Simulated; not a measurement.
# O8Ba2YCu4, a composed functional: a self-consistent calculation at fixed positions

Program: an electronic-structure code (development build), plane waves with its own PAW datasets. The cell matches entry 1540335 of the Crystallography Open Database, at 0.990 times its volume per atom.

## Input

Lengths are in Å, energies in eV and positions fractional. Keys for the starting density, mixing and convergence are left out.

```yaml
crystal:
  lattice:
    - [-3.71061832, 0.0, 0.0]
    - [0.0, -1.89870252, 12.94534563]
    - [0.0, 1.89870252, 12.94534563]
  atoms:
    - { symbol: O, position: [0.5, 0.05434, 0.05434] }
    - { symbol: O, position: [0.5, 0.94566, 0.94566] }
    - { symbol: Ba, position: [0.5, 0.63261, 0.63261] }
    - { symbol: Ba, position: [0.5, 0.36739, 0.36739] }
    - { symbol: O, position: [0.0, 0.55478, 0.55478] }
    - { symbol: O, position: [0.0, 0.44522, 0.44522] }
    - { symbol: O, position: [0.0, 0.7156, 0.7156] }
    - { symbol: O, position: [0.0, 0.2844, 0.2844] }
    - { symbol: "Y", position: [0.5, 0.0, 0.0] }
    - { symbol: O, position: [0.0, 0.14355, 0.14355] }
    - { symbol: O, position: [0.0, 0.85645, 0.85645] }
    - { symbol: Cu, position: [0.0, 0.21284, 0.21284] }
    - { symbol: Cu, position: [0.0, 0.78716, 0.78716] }
    - { symbol: Cu, position: [0.0, 0.06764, 0.06764] }
    - { symbol: Cu, position: [0.0, 0.93236, 0.93236] }
kpoints:
  mp_grid: { grid: [5, 5, 5], shift: [0.0, 0.0, 0.0] }
magnetization:
  spin_polarized: false
scf:
  occupations: { method: fermi_dirac }
  lower_state_search: "off"
hamiltonian:
  pseudopotentials: { kind: paw }
  xc:
    exchange: { pbe: { weight: 1.0, kappa: 0.653, mu: 0.1233 } }
    correlation: pbesol
basis:
  ecutwfc: 420
```

## Result

- Free energy: -46335.0391 eV per cell, -3089.0026 eV per atom (its zero depends on the PAW datasets)
- Energy extrapolated to zero smearing: -46334.9775 eV per cell
- Valence electrons: 155
- k-points at the start of the run: 27
- Spin: not polarised

Electrons near each atom are the smooth valence density's integral over a sphere (radii in Å: O 0.95, Ba 1.40, Y 1.40, Cu 1.40). The spheres may overlap, only waves up to 11 Å⁻¹ are summed, and the values aren't ionic charges.

| Atom | Electrons |
|---|---|
| O 1 | 6.45 |
| O 2 | 6.45 |
| Ba 3 | 7.49 |
| Ba 4 | 7.49 |
| O 5 | 5.63 |
| O 6 | 5.63 |
| O 7 | 5.67 |
| O 8 | 5.67 |
| Y 9 | 13.68 |
| O 10 | 5.73 |
| O 11 | 5.73 |
| Cu 12 | 19.76 |
| Cu 13 | 19.76 |
| Cu 14 | 19.99 |
| Cu 15 | 19.99 |

Long-wave Fourier components of the smooth valence density, as its integral over the cell times exp(-iG·r), in electrons:

| h k l | d, Å | Re | Im |
|---|---|---|---|
| 0 1 1 | 12.945 | 4.77 | 0.00 |
| 0 2 2 | 6.473 | 12.1 | 0.00 |
| 0 3 3 | 4.315 | -27.9 | 0.00 |
| 0 0 1 | 3.757 | 39.9 | 0.00 |
| 0 1 0 | 3.757 | 39.9 | 0.00 |
| 1 0 0 | 3.711 | 67.1 | 0.00 |
| 1 1 1 | 3.567 | -23.3 | 0.00 |
| 1 -1 -1 | 3.567 | -23.3 | 0.00 |
| 0 1 2 | 3.476 | -0.48 | 0.00 |
| 0 2 1 | 3.476 | -0.48 | 0.00 |
| 0 4 4 | 3.236 | -37.5 | 0.00 |
| 1 2 2 | 3.219 | 13.4 | 0.00 |
| 1 -2 -2 | 3.219 | 13.4 | 0.00 |
| 0 2 3 | 3.062 | 11.0 | 0.00 |

This state isn't known to be the ground state.
